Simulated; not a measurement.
# Br6Ti2Cs2, PBE: a self-consistent calculation at fixed positions

Program: an electronic-structure code (development build), plane waves with its own PAW datasets. The cell matches entry 8103963 of the Crystallography Open Database, at 1.007 times its volume per atom.

## Input

Lengths are in Å, energies in eV and positions fractional. Keys for the starting density, mixing and convergence are left out.

```yaml
crystal:
  lattice:
    - [3.836465, 6.644952, 0.0]
    - [-3.836465, 6.644952, 0.0]
    - [0.0, 0.0, 6.371058]
  atoms:
    - { symbol: Br, position: [0.163, 0.163, 0.25] }
    - { symbol: Br, position: [0.837, 0.326, 0.75] }
    - { symbol: Br, position: [0.674, 0.163, 0.25] }
    - { symbol: Br, position: [0.837, 0.837, 0.75] }
    - { symbol: Br, position: [0.163, 0.674, 0.25] }
    - { symbol: Br, position: [0.326, 0.837, 0.75] }
    - { symbol: Ti, position: [0.0, 0.0, 0.0] }
    - { symbol: Ti, position: [0.0, 0.0, 0.5] }
    - { symbol: Cs, position: [0.3333, 0.3334, 0.75] }
    - { symbol: Cs, position: [0.6666, 0.6667, 0.25] }
kpoints:
  mp_grid: { grid: [3, 3, 3], shift: [0.0, 0.0, 0.5] }
magnetization:
  spin_polarized: false
scf:
  occupations: { method: fermi_dirac }
  lower_state_search: "off"
hamiltonian:
  pseudopotentials: { kind: paw }
  xc: pbe
basis:
  ecutwfc: 420
```

## Result

- Free energy: -33053.4927 eV per cell, -3305.3493 eV per atom (its zero depends on the PAW datasets)
- Energy extrapolated to zero smearing: -33053.2501 eV per cell
- Valence electrons: 84
- k-points at the start of the run: 8
- Spin: not polarised

Electrons near each atom are the smooth valence density's integral over a sphere (radii in Å: Br 1.40, Ti 1.40, Cs 1.40). The spheres may overlap, only waves up to 11 Å⁻¹ are summed, and the values aren't ionic charges.

| Atom | Electrons |
|---|---|
| Br 1 | 6.12 |
| Br 2 | 6.12 |
| Br 3 | 6.12 |
| Br 4 | 6.12 |
| Br 5 | 6.12 |
| Br 6 | 6.12 |
| Ti 7 | 10.74 |
| Ti 8 | 10.74 |
| Cs 9 | 6.68 |
| Cs 10 | 6.68 |

Long-wave Fourier components of the smooth valence density, as its integral over the cell times exp(-iG·r), in electrons:

| h k l | d, Å | Re | Im |
|---|---|---|---|
| 0 1 0 | 6.645 | 21.1 | 0.00 |
| 1 0 0 | 6.645 | 21.1 | 0.00 |
| 1 1 0 | 6.645 | 21.1 | 0.00 |
| 0 1 1 | 4.599 | 1.35 | 0.00 |
| 0 1 -1 | 4.599 | -1.35 | 0.00 |
| 1 0 1 | 4.599 | 1.35 | 0.00 |
| 1 0 -1 | 4.599 | -1.35 | 0.00 |
| 1 1 1 | 4.599 | -1.35 | 0.00 |
| 1 1 -1 | 4.599 | 1.35 | 0.00 |
| 1 -1 0 | 3.837 | 17.8 | 0.01 |
| 1 2 0 | 3.837 | 17.8 | 0.00 |
| 2 1 0 | 3.837 | 17.8 | 0.00 |
| 0 2 0 | 3.322 | 1.98 | 0.00 |
| 2 0 0 | 3.322 | 1.98 | 0.00 |

This state isn't known to be the ground state.
